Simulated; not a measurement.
# PdMn2Br6, r2SCAN +U: a self-consistent calculation at fixed positions

Program: an electronic-structure code (development build), plane waves with its own PAW datasets. The cell is a known structure type with other elements put in, then strained and with its atoms displaced. It was generated, and needn't be a real material.

## Input

Lengths are in Å, energies in eV and positions fractional. Keys for the starting density, mixing and convergence are left out.

```yaml
crystal:
  lattice:
    - [0.003964, 4.734422, 4.73273]
    - [4.73127, 0.004007, 4.732687]
    - [4.743426, 4.746535, -0.008149]
  atoms:
    - { symbol: Pd, position: [0.013914, 0.991527, 0.001665] }
    - { symbol: Mn, position: [0.255307, 0.25379, 0.233625] }
    - { symbol: Mn, position: [0.752536, 0.7546, 0.768227] }
    - { symbol: Br, position: [0.751257, 0.242218, 0.283244] }
    - { symbol: Br, position: [0.250699, 0.755047, 0.237245] }
    - { symbol: Br, position: [0.233907, 0.719065, 0.754519] }
    - { symbol: Br, position: [0.749767, 0.229527, 0.762073] }
    - { symbol: Br, position: [0.236662, 0.264565, 0.717777] }
    - { symbol: Br, position: [0.777405, 0.742698, 0.217501] }
kpoints:
  mp_grid: { grid: [4, 4, 4], shift: [0.0, 0.0, 0.5] }
magnetization:
  spin_polarized: false
scf:
  occupations: { method: fermi_dirac }
  lower_state_search: "off"
hamiltonian:
  pseudopotentials: { kind: paw }
  xc: r2scan
  hubbard:
    projectors: all-electron-ortho-atomic
    sites:
      - { species: Mn, l: d, u_eff: 5.64 }
      - { species: Pd, l: d, u_eff: 0.53 }
basis:
  ecutwfc: 500
```

## Result

- Free energy: -31540.4839 eV per cell, -3504.4982 eV per atom (its zero depends on the PAW datasets)
- Energy extrapolated to zero smearing: -31540.4381 eV per cell
- Valence electrons: 90
- k-points at the start of the run: 32
- Spin: not polarised

Electrons near each atom are the smooth valence density's integral over a sphere (radii in Å: Pd 1.40, Mn 1.40, Br 1.40). The spheres may overlap, only waves up to 11 Å⁻¹ are summed, and the values aren't ionic charges.

| Atom | Electrons |
|---|---|
| Pd 1 | 17.80 |
| Mn 2 | 13.70 |
| Mn 3 | 13.72 |
| Br 4 | 6.09 |
| Br 5 | 6.28 |
| Br 6 | 6.10 |
| Br 7 | 6.17 |
| Br 8 | 6.18 |
| Br 9 | 6.23 |

Eigenvalues of the Hubbard occupation matrices (for one spin):

- Pd 1 4d: 0.70 0.73 0.99 0.99 0.99
- Mn 2 3d: 0.01 0.01 0.98 0.99 0.99
- Mn 3 3d: 0.01 0.01 0.98 0.98 0.98

Long-wave Fourier components of the smooth valence density, as its integral over the cell times exp(-iG·r), in electrons:

| h k l | d, Å | Re | Im |
|---|---|---|---|
| 0 0 1 | 5.482 | 18.3 | -0.04 |
| 1 1 1 | 5.470 | 11.0 | -0.56 |
| 1 0 0 | 5.463 | 17.1 | -1.35 |
| 0 1 0 | 5.463 | 14.9 | 0.77 |
| 1 0 1 | 4.738 | -1.01 | 0.16 |
| 1 1 0 | 4.737 | -0.97 | 3.53 |
| 0 1 1 | 4.735 | -0.67 | 3.67 |
| 1 1 2 | 3.355 | 27.0 | 0.26 |
| 0 1 -1 | 3.353 | 27.5 | 3.18 |
| 1 0 -1 | 3.352 | 27.8 | -0.86 |
| 2 1 1 | 3.347 | 27.1 | -3.81 |
| 1 2 1 | 3.346 | 27.7 | -3.05 |
| 1 -1 0 | 3.344 | 27.3 | -0.99 |
| 1 0 2 | 2.862 | 4.21 | -0.99 |

This state isn't known to be the ground state.
